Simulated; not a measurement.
# Ir2Li4Ga6, PBE: a self-consistent calculation at fixed positions

Program: an electronic-structure code (development build), plane waves with its own PAW datasets. The cell is a known structure type with other elements put in, then strained and with its atoms displaced. It was generated, and needn't be a real material.

## Input

Lengths are in Å, energies in eV and positions fractional. Keys for the starting density, mixing and convergence are left out.

```yaml
crystal:
  lattice:
    - [5.129127, -0.049574, -0.019647]
    - [-2.607496, 4.512703, -0.080495]
    - [-0.030071, -0.159621, 7.751214]
  atoms:
    - { symbol: Ir, position: [0.008265, 0.001683, 0.002994] }
    - { symbol: Ir, position: [0.997744, 0.992069, 0.502735] }
    - { symbol: Li, position: [0.669068, 0.338031, 0.555159] }
    - { symbol: Li, position: [0.343804, 0.676833, 0.051802] }
    - { symbol: Li, position: [0.659142, 0.322042, 0.950787] }
    - { symbol: Li, position: [0.336402, 0.671827, 0.446113] }
    - { symbol: Ga, position: [0.311041, 0.162314, 0.264492] }
    - { symbol: Ga, position: [0.152128, 0.303238, 0.746795] }
    - { symbol: Ga, position: [0.828951, 0.155772, 0.249618] }
    - { symbol: Ga, position: [0.67456, 0.835743, 0.76118] }
    - { symbol: Ga, position: [0.852304, 0.668117, 0.245263] }
    - { symbol: Ga, position: [0.171338, 0.846156, 0.762331] }
kpoints:
  mp_grid: { grid: [4, 4, 3], shift: [0.0, 0.0, 0.0] }
magnetization:
  spin_polarized: false
scf:
  occupations: { method: fermi_dirac }
  lower_state_search: "off"
hamiltonian:
  pseudopotentials: { kind: paw }
  xc: pbe
basis:
  ecutwfc: 420
```

## Result

- Free energy: -47390.2104 eV per cell, -3949.1842 eV per atom (its zero depends on the PAW datasets)
- Energy extrapolated to zero smearing: -47390.1714 eV per cell
- Valence electrons: 124
- k-points at the start of the run: 26
- Spin: not polarised

Electrons near each atom are the smooth valence density's integral over a sphere (radii in Å: Ir 1.40, Li 1.40, Ga 1.40). The spheres may overlap, only waves up to 11 Å⁻¹ are summed, and the values aren't ionic charges.

| Atom | Electrons |
|---|---|
| Ir 1 | 16.40 |
| Ir 2 | 16.36 |
| Li 3 | 2.72 |
| Li 4 | 2.76 |
| Li 5 | 2.75 |
| Li 6 | 2.69 |
| Ga 7 | 12.62 |
| Ga 8 | 12.60 |
| Ga 9 | 12.47 |
| Ga 10 | 12.56 |
| Ga 11 | 12.49 |
| Ga 12 | 12.54 |

Long-wave Fourier components of the smooth valence density, as its integral over the cell times exp(-iG·r), in electrons:

| h k l | d, Å | Re | Im |
|---|---|---|---|
| 0 0 1 | 7.746 | 0.87 | -0.06 |
| 1 -1 0 | 4.490 | 34.8 | -1.72 |
| 0 1 0 | 4.484 | 36.8 | -0.22 |
| 1 0 0 | 4.415 | 35.5 | -1.03 |
| 0 1 -1 | 3.952 | 14.1 | 0.06 |
| 1 -1 1 | 3.907 | -14.8 | 1.52 |
| 1 0 -1 | 3.881 | -13.5 | 1.53 |
| 0 0 2 | 3.873 | -29.4 | 2.83 |
| 1 -1 -1 | 3.862 | 13.5 | -1.11 |
| 0 1 1 | 3.814 | -12.9 | 3.31 |
| 1 0 1 | 3.792 | 13.9 | -0.65 |
| 0 1 -2 | 2.992 | 5.93 | -0.95 |
| 1 -1 2 | 2.952 | 7.20 | -0.47 |
| 1 0 -2 | 2.952 | 2.85 | 1.79 |

This state isn't known to be the ground state.
